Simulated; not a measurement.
# Cu2Si2Ce2, PBE: a self-consistent calculation at fixed positions

Program: an electronic-structure code (development build), plane waves with its own PAW datasets. The cell is strained, with displaced atoms. It was generated, and needn't be a real material.

## Input

Lengths are in Å, energies in eV and positions fractional. Keys for the starting density, mixing and convergence are left out.

```yaml
crystal:
  lattice:
    - [4.126728, -0.046614, -0.040216]
    - [-2.103733, 3.604967, -0.109435]
    - [-0.07582, -0.282009, 7.981281]
  atoms:
    - { symbol: Cu, position: [0.361038, 0.696189, 0.754823], spin: 1.0 }
    - { symbol: Cu, position: [0.701261, 0.396362, 0.270047], spin: 1.0 }
    - { symbol: Si, position: [0.267022, 0.714501, 0.259201] }
    - { symbol: Si, position: [0.662807, 0.354954, 0.759192] }
    - { symbol: Ce, position: [0.035518, 0.007862, 0.015691], spin: 1.0 }
    - { symbol: Ce, position: [0.052146, 0.055391, 0.486867], spin: 1.0 }
kpoints:
  mp_grid: { grid: [5, 5, 3], shift: [0.5, 0.0, 0.0] }
magnetization:
  spin_polarized: true
scf:
  occupations: { method: fermi_dirac, width: 0.1063 }
hamiltonian:
  pseudopotentials: { kind: paw }
  xc: pbe
basis:
  ecutwfc: 420
```

## Result

- Free energy: -27675.2692 eV per cell, -4612.5449 eV per atom (its zero depends on the PAW datasets)
- Energy extrapolated to zero smearing: -27675.0524 eV per cell
- Valence electrons: 70
- k-points at the start of the run: 38
- Spin: collinear
- Total spin moment of the cell: about 1.2 μB

Electrons near each atom are the smooth valence density's integral over a sphere (radii in Å: Cu 1.40, Si 1.40, Ce 1.40). The spheres may overlap, only waves up to 11 Å⁻¹ are summed, and the values aren't ionic charges. The spin moments are the program's own, from other spheres that don't overlap.

| Atom | Electrons | Spin moment, μB |
|---|---|---|
| Cu 1 | 18.75 | 0.00 |
| Cu 2 | 19.00 | 0.01 |
| Si 3 | 3.92 | -0.01 |
| Si 4 | 3.45 | -0.01 |
| Ce 5 | 9.37 | 0.48 |
| Ce 6 | 9.39 | 0.45 |

Long-wave Fourier components of the smooth valence density, as its integral over the cell times exp(-iG·r), in electrons:

| h k l | d, Å | Re | Im |
|---|---|---|---|
| 0 0 1 | 7.965 | -1.76 | -1.72 |
| 0 0 2 | 3.982 | -22.6 | 5.30 |
| 1 -1 0 | 3.610 | -3.71 | -3.33 |
| 0 1 0 | 3.574 | -7.57 | 3.33 |
| 1 0 0 | 3.537 | -4.48 | -0.58 |
| 0 1 -1 | 3.352 | 22.7 | -2.40 |
| 1 -1 1 | 3.311 | -25.2 | -1.64 |
| 1 0 -1 | 3.298 | -22.6 | 5.31 |
| 1 -1 -1 | 3.266 | 25.8 | 3.79 |
| 0 1 1 | 3.177 | -19.3 | 8.32 |
| 1 0 1 | 3.171 | 23.2 | -8.10 |
| 0 1 -2 | 2.760 | 22.0 | -3.33 |
| 1 0 -2 | 2.717 | 23.1 | -2.30 |
| 1 -1 2 | 2.699 | 22.2 | -1.13 |

This state isn't known to be the ground state. An open f shell has many self-consistent states, and a run often ends in a higher one.
